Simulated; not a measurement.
# Ge4Ce4Pt4, PBE: a self-consistent calculation at fixed positions

Program: an electronic-structure code (development build), plane waves with its own PAW datasets. The cell is a slab in vacuum. It was generated, and needn't be a real material.

## Input

Lengths are in Å, energies in eV and positions fractional. Keys for the starting density, mixing and convergence are left out.

```yaml
crystal:
  lattice:
    - [7.62354, 0.0, 0.0]
    - [-0.018056, -7.092588, 0.0]
    - [0.0, 0.0, 19.26971989]
  atoms:
    - { symbol: Ge, position: [0.915865, 0.828413, 0.44431681] }
    - { symbol: Ge, position: [0.087569, 0.17356, 0.55684443] }
    - { symbol: Ge, position: [0.416499, 0.669969, 0.55381446] }
    - { symbol: Ge, position: [0.581339, 0.320095, 0.44110657] }
    - { symbol: Ce, position: [0.193416, 0.489586, 0.4450243] }
    - { symbol: Ce, position: [0.799011, 0.507158, 0.55713459] }
    - { symbol: Ce, position: [0.700288, 0.007707, 0.55614189] }
    - { symbol: Ce, position: [0.30493, 0.987201, 0.44334201] }
    - { symbol: Pt, position: [0.590663, 0.709514, 0.44700847] }
    - { symbol: Pt, position: [0.418072, 0.292191, 0.55621412] }
    - { symbol: Pt, position: [0.093735, 0.789591, 0.55889343] }
    - { symbol: Pt, position: [0.909643, 0.213305, 0.44389639] }
kpoints:
  mp_grid: { grid: [3, 3, 1], shift: [0.5, 0.5, 0.0] }
magnetization:
  spin_polarized: false
scf:
  occupations: { method: methfessel_paxton, width: 0.0735 }
  lower_state_search: "off"
hamiltonian:
  pseudopotentials: { kind: paw }
  xc: pbe
efield:
  axis: 3
  dipole_correction: true
basis:
  ecutwfc: 420
```

## Result

- Free energy: -93577.5902 eV per cell, -7798.1325 eV per atom (its zero depends on the PAW datasets)
- Energy extrapolated to zero smearing: -93577.5921 eV per cell
- Valence electrons: 176
- k-points at the start of the run: 5
- Spin: not polarised

Electrons near each atom are the smooth valence density's integral over a sphere (radii in Å: Ge 1.40, Ce 1.40, Pt 1.40). The spheres may overlap, only waves up to 11 Å⁻¹ are summed, and the values aren't ionic charges.

| Atom | Electrons |
|---|---|
| Ge 1 | 12.93 |
| Ge 2 | 12.92 |
| Ge 3 | 13.04 |
| Ge 4 | 12.93 |
| Ce 5 | 9.37 |
| Ce 6 | 9.36 |
| Ce 7 | 9.37 |
| Ce 8 | 9.37 |
| Pt 9 | 17.02 |
| Pt 10 | 16.99 |
| Pt 11 | 16.96 |
| Pt 12 | 16.98 |

Long-wave Fourier components of the smooth valence density, as its integral over the cell times exp(-iG·r), in electrons:

| h k l | d, Å | Re | Im |
|---|---|---|---|
| 0 0 1 | 19.270 | -162 | 0.42 |
| 0 0 2 | 9.635 | 126 | -0.66 |
| 1 0 0 | 7.623 | -0.85 | 0.34 |
| 0 1 0 | 7.093 | -0.31 | -0.36 |
| 1 0 1 | 7.089 | 9.62 | -0.22 |
| 1 0 -1 | 7.089 | -7.71 | -0.47 |
| 0 1 1 | 6.656 | -0.26 | -0.02 |
| 0 1 -1 | 6.656 | 0.95 | 0.36 |
| 0 0 3 | 6.423 | -75.1 | 0.59 |
| 1 0 2 | 5.978 | -17.4 | 0.23 |
| 1 0 -2 | 5.978 | 15.0 | 0.48 |
| 0 1 2 | 5.712 | 0.52 | 0.70 |
| 0 1 -2 | 5.712 | -1.40 | -0.04 |
| 1 -1 0 | 5.199 | 20.5 | -0.38 |

This state isn't known to be the ground state.
